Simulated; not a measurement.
# SiAg2CeBr4Be2, PBE: a self-consistent calculation at fixed positions

Program: an electronic-structure code (development build), plane waves with its own PAW datasets. The cell is a stack of two films. It was generated, and needn't be a real material.

## Input

Lengths are in Å, energies in eV and positions fractional. Keys for the starting density, mixing and convergence are left out.

```yaml
crystal:
  lattice:
    - [7.674035, -0.094671, 0.143088]
    - [-1.993854, 5.013364, -0.012771]
    - [0.138713, 0.034826, 7.457745]
  atoms:
    - { symbol: Si, position: [0.584127, 0.024537, 0.275468] }
    - { symbol: Ag, position: [0.684608, 0.570908, 0.032637] }
    - { symbol: Ag, position: [0.944241, 0.207871, 0.183546] }
    - { symbol: Ce, position: [0.318627, 0.392105, 0.10796] }
    - { symbol: Br, position: [0.112307, 0.695553, 0.894163] }
    - { symbol: Br, position: [0.561857, 0.42142, 0.77439] }
    - { symbol: Br, position: [0.305162, 0.780737, 0.424753] }
    - { symbol: Br, position: [0.912228, 0.089259, 0.634477] }
    - { symbol: Be, position: [0.839574, 0.790546, 0.830421] }
    - { symbol: Be, position: [0.829494, 0.30241, 0.846964] }
kpoints:
  mp_grid: { grid: [3, 4, 3], shift: [0.5, 0.5, 0.0] }
magnetization:
  spin_polarized: false
scf:
  occupations: { method: cold, width: 0.0109 }
  lower_state_search: "off"
hamiltonian:
  pseudopotentials: { kind: paw }
  xc: pbe
basis:
  ecutwfc: 420
```

## Result

- Free energy: -33707.5383 eV per cell, -3370.7538 eV per atom (its zero depends on the PAW datasets)
- Energy extrapolated to zero smearing: -33707.5382 eV per cell
- Valence electrons: 86
- k-points at the start of the run: 18
- Spin: not polarised

Electrons near each atom are the smooth valence density's integral over a sphere (radii in Å: Si 1.40, Ag 1.40, Ce 1.40, Br 1.40, Be 1.31). The spheres may overlap, only waves up to 11 Å⁻¹ are summed, and the values aren't ionic charges.

| Atom | Electrons |
|---|---|
| Si 1 | 3.07 |
| Ag 2 | 18.55 |
| Ag 3 | 18.07 |
| Ce 4 | 9.41 |
| Br 5 | 6.10 |
| Br 6 | 6.41 |
| Br 7 | 6.13 |
| Br 8 | 6.18 |
| Be 9 | 2.46 |
| Be 10 | 1.74 |

Long-wave Fourier components of the smooth valence density, as its integral over the cell times exp(-iG·r), in electrons:

| h k l | d, Å | Re | Im |
|---|---|---|---|
| 0 0 1 | 7.454 | 29.7 | -15.2 |
| 1 0 0 | 7.092 | 6.27 | 13.5 |
| 1 0 1 | 5.239 | -1.86 | 6.83 |
| 1 -1 0 | 5.095 | 11.7 | 9.01 |
| 1 0 -1 | 5.043 | 0.06 | 17.8 |
| 0 1 0 | 4.988 | -15.1 | -9.28 |
| 1 -1 1 | 4.240 | 32.7 | -6.05 |
| 1 -1 -1 | 4.173 | -0.93 | -7.39 |
| 0 1 1 | 4.165 | -33.2 | -4.04 |
| 0 1 -1 | 4.126 | -9.18 | -0.62 |
| 0 0 2 | 3.727 | 1.68 | -16.5 |
| 2 -1 0 | 3.612 | -3.78 | 30.6 |
| 2 0 0 | 3.546 | -0.34 | 2.43 |
| 1 1 0 | 3.500 | 16.6 | -16.9 |

This state isn't known to be the ground state.
